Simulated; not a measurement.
# TeCu2Sr2O6, r2SCAN: a self-consistent calculation at fixed positions

Program: an electronic-structure code (development build), plane waves with its own PAW datasets. The cell is a known structure type with other elements put in, then strained and with its atoms displaced. It was generated, and needn't be a real material.

## Input

Lengths are in Å, energies in eV and positions fractional. Keys for the starting density, mixing and convergence are left out.

```yaml
crystal:
  lattice:
    - [3.037761, 4.65083, 0.054452]
    - [3.127143, -4.70962, -0.071385]
    - [2.598996, -0.103476, -5.844389]
  atoms:
    - { symbol: Te, position: [0.000803, 0.001116, 0.002523] }
    - { symbol: Cu, position: [0.655454, 0.32788, 0.008632] }
    - { symbol: Cu, position: [0.337605, 0.664155, 0.998899] }
    - { symbol: Sr, position: [0.186233, 0.820766, 0.500682] }
    - { symbol: Sr, position: [0.819194, 0.179941, 0.496915] }
    - { symbol: O, position: [0.362789, 0.0381, 0.790011] }
    - { symbol: O, position: [0.972734, 0.643454, 0.210847] }
    - { symbol: O, position: [0.642981, 0.972648, 0.208901] }
    - { symbol: O, position: [0.035737, 0.352594, 0.789582] }
    - { symbol: O, position: [0.743813, 0.751516, 0.829851] }
    - { symbol: O, position: [0.234922, 0.23254, 0.169079] }
kpoints:
  mp_grid: { grid: [4, 4, 3], shift: [0.5, 0.0, 0.5] }
magnetization:
  spin_polarized: false
scf:
  occupations: { method: fermi_dirac }
  lower_state_search: "off"
hamiltonian:
  pseudopotentials: { kind: paw }
  xc: r2scan
basis:
  ecutwfc: 500
```

## Result

- Free energy: -30779.9455 eV per cell, -2798.1769 eV per atom (its zero depends on the PAW datasets)
- Energy extrapolated to zero smearing: -30779.8590 eV per cell
- Valence electrons: 110
- k-points at the start of the run: 24
- Spin: not polarised

Electrons near each atom are the smooth valence density's integral over a sphere (radii in Å: Te 1.40, Cu 1.40, Sr 1.40, O 0.95). The spheres may overlap, only waves up to 11 Å⁻¹ are summed, and the values aren't ionic charges.

| Atom | Electrons |
|---|---|
| Te 1 | 14.29 |
| Cu 2 | 18.38 |
| Cu 3 | 18.39 |
| Sr 4 | 8.05 |
| Sr 5 | 8.06 |
| O 6 | 5.66 |
| O 7 | 5.68 |
| O 8 | 5.68 |
| O 9 | 5.68 |
| O 10 | 5.61 |
| O 11 | 5.66 |

Long-wave Fourier components of the smooth valence density, as its integral over the cell times exp(-iG·r), in electrons:

| h k l | d, Å | Re | Im |
|---|---|---|---|
| 0 0 1 | 5.836 | 44.0 | -1.10 |
| 0 1 0 | 4.835 | 6.33 | -0.92 |
| 1 0 0 | 4.808 | 3.68 | -0.67 |
| 1 -1 0 | 4.678 | -11.5 | 0.49 |
| 0 1 1 | 4.649 | -8.83 | -0.88 |
| 1 0 1 | 4.530 | -8.77 | -1.04 |
| 1 -1 -1 | 3.699 | 7.17 | -0.62 |
| 1 -1 1 | 3.603 | 4.60 | 0.85 |
| 1 0 -1 | 3.219 | -11.3 | 0.14 |
| 0 1 -1 | 3.194 | -8.22 | -0.28 |
| 1 1 1 | 3.072 | 31.8 | -0.32 |
| 0 1 2 | 3.036 | -9.10 | -0.11 |
| 1 0 2 | 2.976 | -7.92 | -0.40 |
| 0 0 2 | 2.918 | 26.0 | -1.58 |

This state isn't known to be the ground state.
